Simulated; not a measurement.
# Si2Ag2Sr, PBEsol: a self-consistent calculation at fixed positions

Program: an electronic-structure code (development build), plane waves with its own PAW datasets. The cell matches entry 7209362 of the Crystallography Open Database, at 1.000 times its volume per atom.

## Input

Lengths are in Å, energies in eV and positions fractional. Keys for the starting density, mixing and convergence are left out.

```yaml
crystal:
  lattice:
    - [0.0, 4.379413, 0.0]
    - [4.379413, 0.0, 0.0]
    - [2.189706, 2.189706, -5.239297]
  atoms:
    - { symbol: Si, position: [0.389, 0.389, 0.222] }
    - { symbol: Si, position: [0.611, 0.611, 0.778] }
    - { symbol: Ag, position: [0.75, 0.25, 0.5] }
    - { symbol: Ag, position: [0.25, 0.75, 0.5] }
    - { symbol: Sr, position: [0.0, 0.0, 0.0] }
kpoints:
  mp_grid: { grid: [5, 5, 4], shift: [0.0, 0.0, 0.5] }
magnetization:
  spin_polarized: false
scf:
  occupations: { method: fermi_dirac, width: 0.1474 }
  lower_state_search: "off"
hamiltonian:
  pseudopotentials: { kind: paw }
  xc: pbesol
basis:
  ecutwfc: 420
```

## Result

- Free energy: -19781.5008 eV per cell, -3956.3002 eV per atom (its zero depends on the PAW datasets)
- Energy extrapolated to zero smearing: -19781.4419 eV per cell
- Valence electrons: 56
- k-points at the start of the run: 30
- Spin: not polarised

Electrons near each atom are the smooth valence density's integral over a sphere (radii in Å: Si 1.40, Ag 1.40, Sr 1.40). The spheres may overlap, only waves up to 11 Å⁻¹ are summed, and the values aren't ionic charges.

| Atom | Electrons |
|---|---|
| Si 1 | 3.38 |
| Si 2 | 3.38 |
| Ag 3 | 18.18 |
| Ag 4 | 18.18 |
| Sr 5 | 8.08 |

Long-wave Fourier components of the smooth valence density, as its integral over the cell times exp(-iG·r), in electrons:

| h k l | d, Å | Re | Im |
|---|---|---|---|
| 0 0 1 | 5.239 | -24.5 | 0.00 |
| 0 1 0 | 4.041 | 3.13 | 0.00 |
| 0 1 1 | 4.041 | 3.13 | 0.00 |
| 1 0 0 | 4.041 | 3.13 | 0.00 |
| 1 0 1 | 4.041 | 3.13 | 0.00 |
| 1 1 1 | 3.097 | -18.7 | 0.00 |
| 1 -1 0 | 3.097 | -18.7 | 0.00 |
| 0 1 2 | 2.731 | 4.79 | 0.00 |
| 1 0 2 | 2.731 | 4.79 | 0.00 |
| 0 1 -1 | 2.731 | 4.79 | 0.00 |
| 1 0 -1 | 2.731 | 4.79 | 0.00 |
| 1 1 2 | 2.666 | 27.1 | 0.00 |
| 1 1 0 | 2.666 | 27.1 | 0.00 |
| 1 -1 1 | 2.666 | 27.1 | 0.00 |

This state isn't known to be the ground state.
